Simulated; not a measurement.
# Be6B2, a composed functional: a self-consistent calculation at fixed positions

Program: an electronic-structure code (development build), plane waves with its own PAW datasets. The cell is a known structure type with other elements put in, then strained and with its atoms displaced. It was generated, and needn't be a real material.

## Input

Lengths are in Å, energies in eV and positions fractional. Keys for the starting density, mixing and convergence are left out.

```yaml
crystal:
  lattice:
    - [3.879673, 0.033671, -0.063619]
    - [0.033671, 3.927597, -0.020452]
    - [-0.063619, -0.020452, 4.053863]
  atoms:
    - { symbol: Be, position: [0.24953, 0.021133, 0.515574] }
    - { symbol: Be, position: [0.533566, 0.83232, 0.906154] }
    - { symbol: Be, position: [0.764957, 0.947885, 0.542422] }
    - { symbol: Be, position: [0.517579, 0.271523, 0.964849] }
    - { symbol: Be, position: [0.993377, 0.533417, 0.75043] }
    - { symbol: Be, position: [0.019396, 0.561926, 0.187996] }
    - { symbol: B, position: [0.93169, 0.045142, 0.992823] }
    - { symbol: B, position: [0.518457, 0.496857, 0.516359] }
kpoints:
  mp_grid: { grid: [5, 5, 5], shift: [0.5, 0.0, 0.0] }
magnetization:
  spin_polarized: false
scf:
  occupations: { method: fermi_dirac }
  lower_state_search: "off"
hamiltonian:
  pseudopotentials: { kind: paw }
  xc: { exchange: r2scan, correlation: pbe }
basis:
  ecutwfc: 500
```

## Result

- Free energy: -869.1013 eV per cell, -108.6377 eV per atom (its zero depends on the PAW datasets)
- Energy extrapolated to zero smearing: -869.0759 eV per cell
- Valence electrons: 18
- k-points at the start of the run: 63
- Spin: not polarised

Electrons near each atom are the smooth valence density's integral over a sphere (radii in Å: Be 1.31, B 1.15). The spheres may overlap, only waves up to 11 Å⁻¹ are summed, and the values aren't ionic charges.

| Atom | Electrons |
|---|---|
| Be 1 | 2.40 |
| Be 2 | 2.97 |
| Be 3 | 2.83 |
| Be 4 | 2.70 |
| Be 5 | 2.61 |
| Be 6 | 2.32 |
| B 7 | 3.05 |
| B 8 | 2.85 |

Long-wave Fourier components of the smooth valence density, as its integral over the cell times exp(-iG·r), in electrons:

| h k l | d, Å | Re | Im |
|---|---|---|---|
| 0 0 1 | 4.052 | 0.28 | 1.71 |
| 0 1 0 | 3.927 | 0.40 | 0.13 |
| 1 0 0 | 3.878 | -0.09 | 1.37 |
| 1 0 -1 | 2.847 | 2.01 | 1.10 |
| 0 1 -1 | 2.834 | 1.60 | -0.79 |
| 0 1 1 | 2.806 | 1.35 | -0.29 |
| 1 1 0 | 2.783 | 1.12 | 0.59 |
| 1 0 1 | 2.758 | 1.28 | 0.09 |
| 1 -1 0 | 2.736 | 1.30 | 0.35 |
| 1 1 -1 | 2.327 | -0.18 | 0.52 |
| 1 -1 -1 | 2.284 | -0.41 | 0.59 |
| 1 1 1 | 2.263 | -0.03 | 0.23 |
| 1 -1 1 | 2.251 | -0.62 | 0.65 |
| 0 0 2 | 2.026 | 1.20 | -0.05 |

This state isn't known to be the ground state.
